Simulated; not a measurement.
# TbNi, a composed functional: a self-consistent calculation at fixed positions

Program: an electronic-structure code (development build), plane waves with its own PAW datasets. The cell is a known structure type with other elements put in, at an estimated volume. It was generated, and needn't be a real material.

## Input

Lengths are in Å, energies in eV and positions fractional. Keys for the starting density, mixing and convergence are left out.

```yaml
crystal:
  lattice:
    - [0.0, 2.554681, 2.554681]
    - [2.554681, 0.0, 2.554681]
    - [2.554681, 2.554681, 0.0]
  atoms:
    - { symbol: Tb, position: [0.0, 0.0, 0.0] }
    - { symbol: Ni, position: [0.5, 0.5, 0.5] }
kpoints:
  mp_grid: { grid: [6, 6, 6], shift: [0.0, 0.0, 0.0] }
magnetization:
  spin_polarized: false
scf:
  occupations: { method: fermi_dirac }
  lower_state_search: standard
hamiltonian:
  pseudopotentials: { kind: paw }
  xc: { exchange: r2scan, correlation: pbe }
basis:
  ecutwfc: 500
```

## Result

- Free energy: -15794.2376 eV per cell, -7897.1188 eV per atom (its zero depends on the PAW datasets)
- Energy extrapolated to zero smearing: -15794.2132 eV per cell
- Valence electrons: 37
- k-points at the start of the run: 112 (the crystal's symmetry wasn't imposed)
- Spin: not polarised

Electrons near each atom are the smooth valence density's integral over a sphere (radii in Å: Tb 1.40, Ni 1.38). The spheres may overlap, only waves up to 11 Å⁻¹ are summed, and the values aren't ionic charges.

| Atom | Electrons |
|---|---|
| Tb 1 | 17.29 |
| Ni 2 | 18.05 |

Long-wave Fourier components of the smooth valence density, as its integral over the cell times exp(-iG·r), in electrons:

| h k l | d, Å | Re | Im |
|---|---|---|---|
| 0 0 1 | 2.950 | -2.14 | 0.00 |
| 0 1 0 | 2.950 | -2.14 | 0.00 |
| 1 0 0 | 2.950 | -2.14 | 0.00 |
| 1 1 1 | 2.950 | -2.14 | 0.00 |
| 0 1 1 | 2.555 | 22.6 | 0.00 |
| 1 0 1 | 2.555 | 22.6 | 0.00 |
| 1 1 0 | 2.555 | 22.6 | 0.00 |
| 1 2 1 | 1.806 | 16.1 | 0.00 |
| 2 1 1 | 1.806 | 16.1 | 0.00 |
| 0 1 -1 | 1.806 | 16.1 | 0.00 |
| 1 0 -1 | 1.806 | 16.1 | 0.00 |
| 1 1 2 | 1.806 | 16.1 | 0.00 |
| 1 -1 0 | 1.806 | 16.1 | 0.00 |
| 0 1 2 | 1.540 | -3.20 | 0.00 |

This state isn't known to be the ground state.
